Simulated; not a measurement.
# SiI, r2SCAN: a self-consistent calculation at fixed positions

Program: an electronic-structure code (development build), plane waves with its own PAW datasets. The cell is a known structure type with other elements put in, at an estimated volume. It was generated, and needn't be a real material.

## Input

Lengths are in Å, energies in eV and positions fractional. Keys for the starting density, mixing and convergence are left out.

```yaml
crystal:
  lattice:
    - [4.025179, 0.0, 0.0]
    - [0.0, 4.025179, 0.0]
    - [0.0, 0.0, 4.025179]
  atoms:
    - { symbol: Si, position: [0.5, 0.5, 0.5] }
    - { symbol: I, position: [0.0, 0.0, 0.0] }
kpoints:
  mp_grid: { grid: [5, 5, 5], shift: [0.5, 0.5, 0.5] }
magnetization:
  spin_polarized: false
scf:
  occupations: { method: fermi_dirac }
  lower_state_search: "off"
hamiltonian:
  pseudopotentials: { kind: paw }
  xc: r2scan
basis:
  ecutwfc: 500
```

## Result

- Free energy: -8164.8865 eV per cell, -4082.4432 eV per atom (its zero depends on the PAW datasets)
- Energy extrapolated to zero smearing: -8164.8472 eV per cell
- Valence electrons: 21
- k-points at the start of the run: 10
- Spin: not polarised

Electrons near each atom are the smooth valence density's integral over a sphere (radii in Å: Si 1.40, I 1.40). The spheres may overlap, only waves up to 11 Å⁻¹ are summed, and the values aren't ionic charges.

| Atom | Electrons |
|---|---|
| Si 1 | 2.49 |
| I 2 | 14.99 |

Long-wave Fourier components of the smooth valence density, as its integral over the cell times exp(-iG·r), in electrons:

| h k l | d, Å | Re | Im |
|---|---|---|---|
| 0 0 1 | 4.025 | 10.7 | 0.00 |
| 0 1 0 | 4.025 | 10.7 | 0.00 |
| 1 0 0 | 4.025 | 10.7 | 0.00 |
| 0 1 1 | 2.846 | 10.4 | 0.00 |
| 0 1 -1 | 2.846 | 10.4 | 0.00 |
| 1 0 1 | 2.846 | 10.4 | 0.00 |
| 1 0 -1 | 2.846 | 10.4 | 0.00 |
| 1 1 0 | 2.846 | 10.4 | 0.00 |
| 1 -1 0 | 2.846 | 10.4 | 0.00 |
| 1 1 1 | 2.324 | 7.47 | 0.00 |
| 1 1 -1 | 2.324 | 7.47 | 0.00 |
| 1 -1 1 | 2.324 | 7.47 | 0.00 |
| 1 -1 -1 | 2.324 | 7.47 | 0.00 |
| 0 0 2 | 2.013 | 6.53 | 0.00 |

This state isn't known to be the ground state.
